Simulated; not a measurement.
# Ba2Ti2O6, r2SCAN: a self-consistent calculation at fixed positions

Program: an electronic-structure code (development build), plane waves with its own PAW datasets. The cell matches entry 1507757 of the Crystallography Open Database, at 1.046 times its volume per atom.

## Input

Lengths are in Å, energies in eV and positions fractional. Keys for the starting density, mixing and convergence are left out.

```yaml
crystal:
  lattice:
    - [4.06736263, 4.06736263, 0.0]
    - [4.06736263, -4.06736263, 0.0]
    - [0.0, 0.0, 4.06736263]
  atoms:
    - { symbol: Ba, position: [0.0, 0.5, 0.5] }
    - { symbol: Ba, position: [0.5, 0.0, 0.5] }
    - { symbol: Ti, position: [0.0, 0.0, 0.0] }
    - { symbol: Ti, position: [0.5, 0.5, 0.0] }
    - { symbol: O, position: [0.25, 0.25, 0.0] }
    - { symbol: O, position: [0.75, 0.75, 0.0] }
    - { symbol: O, position: [0.25, 0.75, 0.0] }
    - { symbol: O, position: [0.75, 0.25, 0.0] }
    - { symbol: O, position: [0.0, 0.0, 0.5] }
    - { symbol: O, position: [0.5, 0.5, 0.5] }
kpoints:
  mp_grid: { grid: [3, 3, 5], shift: [0.0, 0.0, 0.5] }
magnetization:
  spin_polarized: false
scf:
  occupations: { method: fermi_dirac }
hamiltonian:
  pseudopotentials: { kind: paw }
  xc: r2scan
basis:
  ecutwfc: 500
```

## Result

- Free energy: -20367.3789 eV per cell, -2036.7379 eV per atom (its zero depends on the PAW datasets)
- Energy extrapolated to zero smearing: -20367.3789 eV per cell
- Valence electrons: 80
- k-points at the start of the run: 9
- Spin: not polarised

Electrons near each atom are the smooth valence density's integral over a sphere (radii in Å: Ba 1.40, Ti 1.40, O 0.95). The spheres may overlap, only waves up to 11 Å⁻¹ are summed, and the values aren't ionic charges.

| Atom | Electrons |
|---|---|
| Ba 1 | 7.40 |
| Ba 2 | 7.40 |
| Ti 3 | 11.38 |
| Ti 4 | 11.38 |
| O 5 | 5.71 |
| O 6 | 5.71 |
| O 7 | 5.71 |
| O 8 | 5.71 |
| O 9 | 5.71 |
| O 10 | 5.71 |

Long-wave Fourier components of the smooth valence density, as its integral over the cell times exp(-iG·r), in electrons:

| h k l | d, Å | Re | Im |
|---|---|---|---|
| 0 0 1 | 4.067 | 17.1 | 0.00 |
| 1 1 0 | 4.067 | 17.1 | 0.00 |
| 1 -1 0 | 4.067 | 17.1 | 0.00 |
| 0 2 0 | 2.876 | 11.2 | 0.00 |
| 1 1 1 | 2.876 | 11.2 | 0.00 |
| 1 1 -1 | 2.876 | 11.2 | 0.00 |
| 1 -1 1 | 2.876 | 11.2 | 0.00 |
| 1 -1 -1 | 2.876 | 11.2 | 0.00 |
| 2 0 0 | 2.876 | 11.2 | 0.00 |
| 0 2 1 | 2.348 | -14.6 | 0.00 |
| 0 2 -1 | 2.348 | -14.6 | 0.00 |
| 2 0 1 | 2.348 | -14.6 | 0.00 |
| 2 0 -1 | 2.348 | -14.6 | 0.00 |
| 0 0 2 | 2.034 | 30.4 | 0.00 |

This state isn't known to be the ground state.
